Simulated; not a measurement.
# La2Ge4SiInLi, r2SCAN: a self-consistent calculation at fixed positions

Program: an electronic-structure code (development build), plane waves with its own PAW datasets. The cell is a crystal's, with a point defect. It was generated, and needn't be a real material.

## Input

Lengths are in Å, energies in eV and positions fractional. Keys for the starting density, mixing and convergence are left out.

```yaml
crystal:
  lattice:
    - [4.211219, 0.023141, -0.013218]
    - [2.046817, -10.85911, 0.030764]
    - [0.013932, 0.015506, -4.48288]
  atoms:
    - { symbol: La, position: [0.162587, 0.668526, 0.993282] }
    - { symbol: La, position: [0.838381, 0.330152, 0.006376] }
    - { symbol: Ge, position: [0.054913, 0.884715, 0.498631] }
    - { symbol: Ge, position: [0.941295, 0.115715, 0.50548] }
    - { symbol: Ge, position: [0.440337, 0.116692, 0.010867] }
    - { symbol: Ge, position: [0.549719, 0.88721, 0.999205] }
    - { symbol: Si, position: [0.286533, 0.421244, 0.504771] }
    - { symbol: In, position: [0.721261, 0.571385, 0.505163] }
    - { symbol: Li, position: [0.005883, 0.000224, 0.999241] }
kpoints:
  mp_grid: { grid: [4, 2, 4], shift: [0.5, 0.5, 0.0] }
magnetization:
  spin_polarized: false
scf:
  occupations: { method: fermi_dirac }
  lower_state_search: "off"
hamiltonian:
  pseudopotentials: { kind: paw }
  xc: r2scan
basis:
  ecutwfc: 500
```

## Result

- Free energy: -36200.0198 eV per cell, -4022.2244 eV per atom (its zero depends on the PAW datasets)
- Energy extrapolated to zero smearing: -36199.9503 eV per cell
- Valence electrons: 98
- k-points at the start of the run: 16
- Spin: not polarised

Electrons near each atom are the smooth valence density's integral over a sphere (radii in Å: La 1.40, Ge 1.40, Si 1.40, In 1.40, Li 1.40). The spheres may overlap, only waves up to 11 Å⁻¹ are summed, and the values aren't ionic charges.

| Atom | Electrons |
|---|---|
| La 1 | 8.22 |
| La 2 | 8.20 |
| Ge 3 | 12.83 |
| Ge 4 | 12.82 |
| Ge 5 | 12.91 |
| Ge 6 | 12.90 |
| Si 7 | 3.18 |
| In 8 | 11.64 |
| Li 9 | 3.46 |

Long-wave Fourier components of the smooth valence density, as its integral over the cell times exp(-iG·r), in electrons:

| h k l | d, Å | Re | Im |
|---|---|---|---|
| 0 1 0 | 10.870 | 19.2 | 3.31 |
| 0 2 0 | 5.435 | 8.57 | -6.26 |
| 0 0 1 | 4.483 | 3.37 | -0.01 |
| 0 1 -1 | 4.154 | 7.62 | -2.68 |
| 1 0 0 | 4.143 | 6.36 | 6.83 |
| 0 1 1 | 4.134 | 6.04 | -3.97 |
| 1 1 0 | 4.126 | 5.17 | -7.43 |
| 1 -1 0 | 3.658 | -2.37 | -6.16 |
| 1 2 0 | 3.624 | -1.25 | 5.26 |
| 0 3 0 | 3.623 | -13.7 | 7.49 |
| 0 2 -1 | 3.470 | -9.32 | 5.07 |
| 0 2 1 | 3.447 | -8.80 | 5.39 |
| 1 0 1 | 3.054 | -29.2 | -6.53 |
| 1 1 1 | 3.043 | -27.7 | 6.41 |

This state isn't known to be the ground state.
